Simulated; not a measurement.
# Ga2Ni2O6, r2SCAN: a self-consistent calculation at fixed positions

Program: an electronic-structure code (development build), plane waves with its own PAW datasets. The cell is a known structure type with other elements put in, at an estimated volume. It was generated, and needn't be a real material.

## Input

Lengths are in Å, energies in eV and positions fractional. Keys for the starting density, mixing and convergence are left out.

```yaml
crystal:
  lattice:
    - [2.29950942, 3.98286237, 0.0]
    - [-2.29950942, 3.98286237, 0.0]
    - [0.0, -2.65524125, 4.39602859]
  atoms:
    - { symbol: Ga, position: [0.15768, 0.15768, 0.47304] }
    - { symbol: Ga, position: [0.84232, 0.84232, 0.52696] }
    - { symbol: Ni, position: [0.3597, 0.3597, 0.0791] }
    - { symbol: Ni, position: [0.6403, 0.6403, 0.9209] }
    - { symbol: O, position: [0.56217, 0.95547, 0.72231] }
    - { symbol: O, position: [0.20467, 0.56217, 0.72231] }
    - { symbol: O, position: [0.95547, 0.20467, 0.72231] }
    - { symbol: O, position: [0.43783, 0.04453, 0.27769] }
    - { symbol: O, position: [0.79533, 0.43783, 0.27769] }
    - { symbol: O, position: [0.04453, 0.79533, 0.27769] }
kpoints:
  mp_grid: { grid: [5, 5, 4], shift: [0.5, 0.5, 0.0] }
magnetization:
  spin_polarized: false
scf:
  occupations: { method: fermi_dirac, width: 0.0638 }
  lower_state_search: "off"
hamiltonian:
  pseudopotentials: { kind: paw }
  xc: r2scan
basis:
  ecutwfc: 500
```

## Result

- Free energy: -22673.8231 eV per cell, -2267.3823 eV per atom (its zero depends on the PAW datasets)
- Energy extrapolated to zero smearing: -22673.7642 eV per cell
- Valence electrons: 98
- k-points at the start of the run: 51
- Spin: not polarised

Electrons near each atom are the smooth valence density's integral over a sphere (radii in Å: Ga 1.40, Ni 1.38, O 0.95). The spheres may overlap, only waves up to 11 Å⁻¹ are summed, and the values aren't ionic charges.

| Atom | Electrons |
|---|---|
| Ga 1 | 16.04 |
| Ga 2 | 16.04 |
| Ni 3 | 18.07 |
| Ni 4 | 18.07 |
| O 5 | 5.95 |
| O 6 | 5.95 |
| O 7 | 5.95 |
| O 8 | 5.95 |
| O 9 | 5.95 |
| O 10 | 5.95 |

Long-wave Fourier components of the smooth valence density, as its integral over the cell times exp(-iG·r), in electrons:

| h k l | d, Å | Re | Im |
|---|---|---|---|
| 0 0 1 | 4.396 | 0.71 | 0.00 |
| 1 0 0 | 3.813 | -4.52 | 0.00 |
| 0 1 0 | 3.813 | -4.52 | 0.00 |
| 1 1 -1 | 3.813 | -4.52 | 0.00 |
| 1 0 -1 | 3.409 | -16.4 | 0.00 |
| 0 1 -1 | 3.409 | -16.4 | 0.00 |
| 1 1 0 | 3.409 | -16.4 | 0.00 |
| 1 0 1 | 2.540 | -32.1 | 0.00 |
| 0 1 1 | 2.540 | -32.1 | 0.00 |
| 1 1 -2 | 2.540 | -32.1 | 0.00 |
| 1 -1 0 | 2.300 | 28.6 | 0.00 |
| 2 1 -1 | 2.300 | 28.6 | 0.00 |
| 1 2 -1 | 2.300 | 28.6 | 0.00 |
| 0 1 -2 | 2.199 | 9.02 | 0.00 |

This state isn't known to be the ground state.
